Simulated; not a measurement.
# Cr2Se2, HSE06: a self-consistent calculation at fixed positions

Program: an electronic-structure code (development build), plane waves with its own PAW datasets. The cell is a known structure type with other elements put in, then strained and with its atoms displaced. It was generated, and needn't be a real material.

## Input

Lengths are in Å, energies in eV and positions fractional. Keys for the starting density, mixing and convergence are left out.

```yaml
crystal:
  lattice:
    - [3.553974, 0.000552, 0.024699]
    - [-1.776508, 3.13653, -0.057365]
    - [0.041218, -0.086743, 6.087284]
  atoms:
    - { symbol: Cr, position: [0.959039, 0.005688, 0.009278], spin: 3.0 }
    - { symbol: Cr, position: [0.003907, 0.971779, 0.511382], spin: 3.0 }
    - { symbol: Se, position: [0.372602, 0.675358, 0.266091] }
    - { symbol: Se, position: [0.593335, 0.279853, 0.74331] }
kpoints:
  mp_grid: { grid: [4, 4, 2], shift: [0, 0, 0] }
magnetization:
  spin_polarized: true
scf:
  occupations: { method: fermi_dirac }
hamiltonian:
  pseudopotentials: { kind: paw }
  xc: hse06
basis:
  ecutwfc: 420
```

## Result

The hybrid ran on the mesh above. Its free energy and density were then corrected to a 6×6×3 mesh, by adding the change that a PBE run showed between the two meshes.

- Free energy: -17696.7119 eV per cell, -4424.1780 eV per atom (its zero depends on the PAW datasets)
- Valence electrons: 60
- k-points at the start of the run: 20
- Spin: collinear
- Total spin moment of the cell: about 7.9 μB

Electrons near each atom are the smooth valence density's integral over a sphere (radii in Å: Cr 1.40, Se 1.40). The spheres may overlap, only waves up to 11 Å⁻¹ are summed, and the values aren't ionic charges. The spin moments are the program's own, from other spheres that don't overlap.

| Atom | Electrons | Spin moment, μB |
|---|---|---|
| Cr 1 | 13.23 | 3.52 |
| Cr 2 | 13.46 | 3.33 |
| Se 3 | 15.40 | -0.06 |
| Se 4 | 15.42 | -0.06 |

Long-wave Fourier components of the smooth valence density, as the integral over the cell of the density times exp(-iG·r), in electrons:

| h k l | d, Å | Re | Im |
|---|---|---|---|
| 0 0 1 | 6.085 | -2.06 | 0.22 |
| 0 1 0 | 3.136 | 12.0 | 0.34 |
| 1 0 0 | 3.093 | 1.83 | 0.37 |
| 1 -1 0 | 3.091 | 10.6 | 1.11 |
| 0 0 2 | 3.042 | -2.99 | -1.18 |
| 0 1 -1 | 2.821 | -18.7 | -5.30 |
| 1 -1 1 | 2.785 | 19.9 | 3.28 |
| 1 0 -1 | 2.759 | 13.7 | 4.31 |
| 0 1 1 | 2.756 | 19.8 | 0.43 |
| 1 0 1 | 2.755 | -12.1 | 1.71 |
| 1 -1 -1 | 2.727 | -19.0 | 4.31 |
| 0 1 -2 | 2.216 | 22.1 | 4.49 |
| 1 -1 2 | 2.197 | 17.9 | -1.56 |
| 1 0 -2 | 2.171 | 25.2 | 5.39 |

This state isn't known to be the ground state. The atoms' spin moments are those before the correction to the finer mesh.
